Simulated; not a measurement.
# K3Zn2As4, PBEsol: a self-consistent calculation at fixed positions

Program: an electronic-structure code (development build), plane waves with its own PAW datasets. The cell is a known structure type with other elements put in, then strained and with its atoms displaced. It was generated, and needn't be a real material.

## Input

Lengths are in Å, energies in eV and positions fractional. Keys for the starting density, mixing and convergence are left out.

```yaml
crystal:
  lattice:
    - [0.019784, 4.550301, -0.011438]
    - [8.542669, -2.237942, 0.018279]
    - [2.862047, 0.029392, -6.760817]
  atoms:
    - { symbol: K, position: [0.149545, 0.280712, 0.418443] }
    - { symbol: K, position: [0.860033, 0.717767, 0.571266] }
    - { symbol: K, position: [0.01313, 0.994118, 0.00432] }
    - { symbol: Zn, position: [0.331622, 0.656173, 0.961119] }
    - { symbol: Zn, position: [0.669719, 0.328261, 0.040436] }
    - { symbol: As, position: [0.219334, 0.420077, 0.833833] }
    - { symbol: As, position: [0.815978, 0.588069, 0.149106] }
    - { symbol: As, position: [0.501398, 0.971578, 0.676255] }
    - { symbol: As, position: [0.505536, 0.019033, 0.320324] }
kpoints:
  mp_grid: { grid: [4, 3, 3], shift: [0.0, 0.0, 0.0] }
magnetization:
  spin_polarized: false
scf:
  occupations: { method: fermi_dirac }
  lower_state_search: "off"
hamiltonian:
  pseudopotentials: { kind: paw }
  xc: pbesol
basis:
  ecutwfc: 420
```

## Result

- Free energy: -30363.6427 eV per cell, -3373.7381 eV per atom (its zero depends on the PAW datasets)
- Energy extrapolated to zero smearing: -30363.5184 eV per cell
- Valence electrons: 111
- k-points at the start of the run: 19
- Spin: not polarised

Electrons near each atom are the smooth valence density's integral over a sphere (radii in Å: K 1.40, Zn 1.40, As 1.40). The spheres may overlap, only waves up to 11 Å⁻¹ are summed, and the values aren't ionic charges.

| Atom | Electrons |
|---|---|
| K 1 | 7.83 |
| K 2 | 7.84 |
| K 3 | 7.87 |
| Zn 4 | 11.17 |
| Zn 5 | 11.10 |
| As 6 | 13.90 |
| As 7 | 13.92 |
| As 8 | 13.88 |
| As 9 | 13.91 |

Long-wave Fourier components of the smooth valence density, as its integral over the cell times exp(-iG·r), in electrons:

| h k l | d, Å | Re | Im |
|---|---|---|---|
| 0 1 0 | 7.881 | -3.25 | 1.16 |
| 0 0 1 | 6.765 | 18.4 | -0.08 |
| 0 1 1 | 6.540 | -29.1 | -1.44 |
| 1 0 0 | 4.379 | -12.2 | -1.02 |
| 1 -1 0 | 4.365 | -13.5 | 0.21 |
| 0 1 -1 | 4.363 | -20.1 | 1.48 |
| 0 2 1 | 4.184 | -12.9 | -0.77 |
| 0 2 0 | 3.940 | 19.5 | 0.19 |
| 1 0 1 | 3.881 | 22.9 | -2.05 |
| 1 -1 -1 | 3.852 | 24.1 | -3.37 |
| 0 1 2 | 3.667 | 5.04 | 0.76 |
| 1 -1 1 | 3.507 | -18.0 | 0.12 |
| 1 0 -1 | 3.500 | -13.2 | 1.78 |
| 1 1 1 | 3.457 | 20.9 | 2.33 |

This state isn't known to be the ground state.
